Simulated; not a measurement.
# Rh6P4Ti, a composed functional: a self-consistent calculation at fixed positions

Program: an electronic-structure code (development build), plane waves with its own PAW datasets. The cell is a known structure type with other elements put in, at an estimated volume. It was generated, and needn't be a real material.

## Input

Lengths are in Å, energies in eV and positions fractional. Keys for the starting density, mixing and convergence are left out.

```yaml
crystal:
  lattice:
    - [3.53681868, 6.125946, 0.0]
    - [-3.53681868, 6.125946, 0.0]
    - [0.0, 0.0, 3.54134669]
  atoms:
    - { symbol: Rh, position: [0.1925, 0.615, 0.5] }
    - { symbol: Rh, position: [0.615, 0.1925, 0.5] }
    - { symbol: Rh, position: [0.1925, 0.1925, 0.5] }
    - { symbol: Rh, position: [0.5344, 0.9312, 0.0] }
    - { symbol: Rh, position: [0.9312, 0.5344, 0.0] }
    - { symbol: Rh, position: [0.5344, 0.5344, 0.0] }
    - { symbol: P, position: [0.3333, 0.3334, 0.0] }
    - { symbol: Ti, position: [0.0, 0.0, 0.0] }
    - { symbol: P, position: [0.814, 0.372, 0.5] }
    - { symbol: P, position: [0.372, 0.814, 0.5] }
    - { symbol: P, position: [0.814, 0.814, 0.5] }
kpoints:
  mp_grid: { grid: [3, 3, 5], shift: [0.0, 0.0, 0.0] }
magnetization:
  spin_polarized: false
scf:
  occupations: { method: fermi_dirac }
  lower_state_search: "off"
hamiltonian:
  pseudopotentials: { kind: paw }
  xc:
    exchange: { pbe: { weight: 1.0, kappa: 0.542, mu: 0.1248 } }
    correlation: lyp
basis:
  ecutwfc: 420
```

## Result

- Free energy: -43384.2558 eV per cell, -3944.0233 eV per atom (its zero depends on the PAW datasets)
- Energy extrapolated to zero smearing: -43384.1202 eV per cell
- Valence electrons: 134
- k-points at the start of the run: 12
- Spin: not polarised

Electrons near each atom are the smooth valence density's integral over a sphere (radii in Å: Rh 1.40, P 1.39, Ti 1.40). The spheres may overlap, only waves up to 11 Å⁻¹ are summed, and the values aren't ionic charges.

| Atom | Electrons |
|---|---|
| Rh 1 | 16.62 |
| Rh 2 | 16.63 |
| Rh 3 | 16.63 |
| Rh 4 | 16.55 |
| Rh 5 | 16.56 |
| Rh 6 | 16.56 |
| P 7 | 5.21 |
| Ti 8 | 10.64 |
| P 9 | 5.11 |
| P 10 | 5.11 |
| P 11 | 5.11 |

Long-wave Fourier components of the smooth valence density, as its integral over the cell times exp(-iG·r), in electrons:

| h k l | d, Å | Re | Im |
|---|---|---|---|
| 0 1 0 | 6.126 | -7.61 | -4.44 |
| 1 0 0 | 6.126 | -7.61 | -4.44 |
| 1 1 0 | 6.126 | -7.61 | 4.44 |
| 0 0 1 | 3.541 | 3.39 | 0.00 |
| 1 -1 0 | 3.537 | -8.03 | 0.00 |
| 1 2 0 | 3.537 | -8.03 | 0.00 |
| 2 1 0 | 3.537 | -8.03 | 0.00 |
| 0 1 1 | 3.066 | -4.74 | 18.8 |
| 0 1 -1 | 3.066 | -4.74 | 18.8 |
| 1 0 1 | 3.066 | -4.74 | 18.8 |
| 1 0 -1 | 3.066 | -4.74 | 18.8 |
| 1 1 1 | 3.066 | -4.74 | -18.8 |
| 1 1 -1 | 3.066 | -4.74 | -18.8 |
| 0 2 0 | 3.063 | 15.7 | -20.1 |

This state isn't known to be the ground state.
